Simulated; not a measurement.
# BiAgCs2Br5, a composed functional: a self-consistent calculation at fixed positions

Program: an electronic-structure code (development build), plane waves with its own PAW datasets. The cell is a crystal's, with a point defect. It was generated, and needn't be a real material.

## Input

Lengths are in Å, energies in eV and positions fractional. Keys for the starting density, mixing and convergence are left out.

```yaml
crystal:
  lattice:
    - [0.124799, 5.503031, 5.635995]
    - [5.683985, -0.038832, 5.799626]
    - [5.485267, 5.467944, 0.159886]
  atoms:
    - { symbol: Bi, position: [0.014241, 0.008141, 0.991232] }
    - { symbol: Ag, position: [0.495985, 0.499597, 0.490869] }
    - { symbol: Cs, position: [0.228623, 0.272557, 0.247791] }
    - { symbol: Cs, position: [0.75798, 0.746003, 0.753813] }
    - { symbol: Br, position: [0.249837, 0.757483, 0.247134] }
    - { symbol: Br, position: [0.72759, 0.260781, 0.752509] }
    - { symbol: Br, position: [0.721669, 0.275802, 0.253042] }
    - { symbol: Br, position: [0.236563, 0.254124, 0.779038] }
    - { symbol: Br, position: [0.738575, 0.743432, 0.272453] }
kpoints:
  mp_grid: { grid: [3, 3, 3], shift: [0.0, 0.5, 0.5] }
magnetization:
  spin_polarized: false
scf:
  occupations: { method: methfessel_paxton, width: 0.2753 }
  lower_state_search: "off"
hamiltonian:
  pseudopotentials: { kind: paw }
  xc: { exchange: { slater: 0.11, pbe: 0.89 }, correlation: lyp }
basis:
  ecutwfc: 420
```

## Result

- Free energy: -45037.9481 eV per cell, -5004.2165 eV per atom (its zero depends on the PAW datasets)
- Energy extrapolated to zero smearing: -45037.9402 eV per cell
- Valence electrons: 87
- k-points at the start of the run: 14
- Spin: not polarised

Electrons near each atom are the smooth valence density's integral over a sphere (radii in Å: Bi 1.40, Ag 1.40, Cs 1.40, Br 1.40). The spheres may overlap, only waves up to 11 Å⁻¹ are summed, and the values aren't ionic charges.

| Atom | Electrons |
|---|---|
| Bi 1 | 12.73 |
| Ag 2 | 18.00 |
| Cs 3 | 6.66 |
| Cs 4 | 6.66 |
| Br 5 | 6.12 |
| Br 6 | 6.09 |
| Br 7 | 6.11 |
| Br 8 | 6.12 |
| Br 9 | 6.07 |

Long-wave Fourier components of the smooth valence density, as its integral over the cell times exp(-iG·r), in electrons:

| h k l | d, Å | Re | Im |
|---|---|---|---|
| 0 1 0 | 6.565 | -7.15 | -6.46 |
| 1 1 1 | 6.503 | -5.97 | -8.31 |
| 1 0 0 | 6.316 | -5.16 | 4.32 |
| 0 0 1 | 6.261 | -3.99 | -6.19 |
| 1 1 0 | 5.631 | 21.6 | -1.73 |
| 0 1 1 | 5.515 | 32.5 | 0.54 |
| 1 0 1 | 5.505 | 21.5 | -0.33 |
| 1 2 1 | 4.059 | 30.0 | 0.18 |
| 0 1 -1 | 3.936 | 21.0 | -3.91 |
| 2 1 1 | 3.936 | 20.8 | 0.07 |
| 1 -1 0 | 3.922 | 29.5 | -1.08 |
| 1 1 2 | 3.870 | 28.7 | -0.40 |
| 1 0 -1 | 3.831 | 29.0 | -3.67 |
| 1 2 0 | 3.442 | -4.13 | -5.66 |

This state isn't known to be the ground state.
